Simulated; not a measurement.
# Rb4Sn2As3, r2SCAN: a self-consistent calculation at fixed positions

Program: an electronic-structure code (development build), plane waves with its own PAW datasets. The cell is a crystal's, with a point defect. It was generated, and needn't be a real material.

## Input

Lengths are in Å, energies in eV and positions fractional. Keys for the starting density, mixing and convergence are left out.

```yaml
crystal:
  lattice:
    - [-0.001905, 0.007517, 6.79208]
    - [6.860854, -3.646773, 3.390087]
    - [6.860037, 3.641671, -3.393922]
  atoms:
    - { symbol: Rb, position: [0.325386, 0.021652, 0.685164] }
    - { symbol: Rb, position: [0.611702, 0.021393, 0.275939] }
    - { symbol: Rb, position: [0.169558, 0.723549, 0.015791] }
    - { symbol: Rb, position: [0.798628, 0.284669, 0.976961] }
    - { symbol: Sn, position: [0.271372, 0.5149, 0.518433] }
    - { symbol: Sn, position: [0.822342, 0.457112, 0.560476] }
    - { symbol: As, position: [0.373962, 0.765028, 0.474953] }
    - { symbol: As, position: [0.18893, 0.400015, 0.787498] }
    - { symbol: As, position: [0.872939, 0.525581, 0.266054] }
kpoints:
  mp_grid: { grid: [4, 3, 3], shift: [0.5, 0.5, 0.5] }
magnetization:
  spin_polarized: false
scf:
  occupations: { method: cold, width: 0.1628 }
  lower_state_search: "off"
hamiltonian:
  pseudopotentials: { kind: paw }
  xc: r2scan
basis:
  ecutwfc: 500
```

## Result

- Free energy: -39784.4502 eV per cell, -4420.4945 eV per atom (its zero depends on the PAW datasets)
- Energy extrapolated to zero smearing: -39784.4548 eV per cell
- Valence electrons: 109
- k-points at the start of the run: 18
- Spin: not polarised

Electrons near each atom are the smooth valence density's integral over a sphere (radii in Å: Rb 1.40, Sn 1.40, As 1.40). The spheres may overlap, only waves up to 11 Å⁻¹ are summed, and the values aren't ionic charges.

| Atom | Electrons |
|---|---|
| Rb 1 | 7.50 |
| Rb 2 | 7.46 |
| Rb 3 | 7.45 |
| Rb 4 | 7.49 |
| Sn 5 | 12.39 |
| Sn 6 | 12.60 |
| As 7 | 14.17 |
| As 8 | 14.50 |
| As 9 | 14.08 |

Long-wave Fourier components of the smooth valence density, as its integral over the cell times exp(-iG·r), in electrons:

| h k l | d, Å | Re | Im |
|---|---|---|---|
| 0 1 1 | 6.860 | 29.0 | -17.2 |
| 0 1 0 | 6.444 | -35.7 | 3.71 |
| 0 0 1 | 6.440 | -24.8 | 3.31 |
| 1 0 -1 | 6.088 | -12.4 | 8.72 |
| 1 1 0 | 6.086 | -10.3 | -11.3 |
| 1 0 0 | 4.977 | 5.20 | -14.0 |
| 1 1 -1 | 4.966 | 4.87 | 14.6 |
| 1 -1 -1 | 4.030 | 17.6 | -17.6 |
| 1 1 1 | 4.027 | -1.87 | 11.7 |
| 1 2 0 | 4.023 | 13.5 | 13.5 |
| 1 0 -2 | 4.022 | -11.0 | -8.21 |
| 0 2 1 | 3.877 | -35.2 | -3.08 |
| 0 1 2 | 3.874 | -6.55 | 15.7 |
| 1 -1 -2 | 3.795 | 0.04 | 8.94 |

This state isn't known to be the ground state.
